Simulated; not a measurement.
# Ru3TmB2, PBE: a self-consistent calculation at fixed positions

Program: an electronic-structure code (development build), plane waves with its own PAW datasets. The cell is disordered. It was generated, and needn't be a real material.

## Input

Lengths are in Å, energies in eV and positions fractional. Keys for the starting density, mixing and convergence are left out.

```yaml
crystal:
  lattice:
    - [4.653634, 0.195794, 0.950669]
    - [0.543247, 4.561539, 0.566613]
    - [-0.251334, -0.030801, 4.136605]
  atoms:
    - { symbol: Ru, position: [0.651015, 0.94454, 0.669296] }
    - { symbol: Ru, position: [0.841563, 0.416355, 0.585733] }
    - { symbol: Ru, position: [0.536141, 0.272369, 0.144402] }
    - { symbol: Tm, position: [0.217935, 0.811602, 0.345139] }
    - { symbol: B, position: [0.264065, 0.27301, 0.74806] }
    - { symbol: B, position: [0.771403, 0.669036, 0.108536] }
kpoints:
  mp_grid: { grid: [4, 4, 5], shift: [0.5, 0.5, 0.0] }
magnetization:
  spin_polarized: false
scf:
  occupations: { method: fermi_dirac }
  lower_state_search: "off"
hamiltonian:
  pseudopotentials: { kind: paw }
  xc: pbe
basis:
  ecutwfc: 420
```

## Result

- Free energy: -30857.7567 eV per cell, -5142.9594 eV per atom (its zero depends on the PAW datasets)
- Energy extrapolated to zero smearing: -30857.5313 eV per cell
- Valence electrons: 77
- k-points at the start of the run: 40
- Spin: not polarised

Electrons near each atom are the smooth valence density's integral over a sphere (radii in Å: Ru 1.40, Tm 1.40, B 1.15). The spheres may overlap, only waves up to 11 Å⁻¹ are summed, and the values aren't ionic charges.

| Atom | Electrons |
|---|---|
| Ru 1 | 15.54 |
| Ru 2 | 15.42 |
| Ru 3 | 15.33 |
| Tm 4 | 21.07 |
| B 5 | 2.70 |
| B 6 | 2.70 |

Long-wave Fourier components of the smooth valence density, as its integral over the cell times exp(-iG·r), in electrons:

| h k l | d, Å | Re | Im |
|---|---|---|---|
| 1 0 0 | 4.641 | -9.02 | 5.22 |
| 0 1 0 | 4.537 | 4.99 | 2.77 |
| 0 0 1 | 4.089 | -17.5 | -7.24 |
| 1 1 0 | 3.555 | 7.91 | 2.12 |
| 1 0 1 | 3.275 | -30.8 | 2.80 |
| 0 1 1 | 3.174 | 4.37 | -10.8 |
| 1 -1 0 | 3.002 | -22.7 | -14.1 |
| 1 1 1 | 2.926 | 0.91 | -10.6 |
| 0 1 -1 | 2.917 | -8.08 | -10.5 |
| 1 0 -1 | 2.896 | 10.5 | -1.84 |
| 1 1 -1 | 2.492 | -6.46 | 30.2 |
| 1 -1 1 | 2.448 | -3.91 | 3.67 |
| 1 -1 -1 | 2.393 | 30.3 | -6.30 |
| 2 0 0 | 2.320 | -12.3 | -8.19 |

This state isn't known to be the ground state.
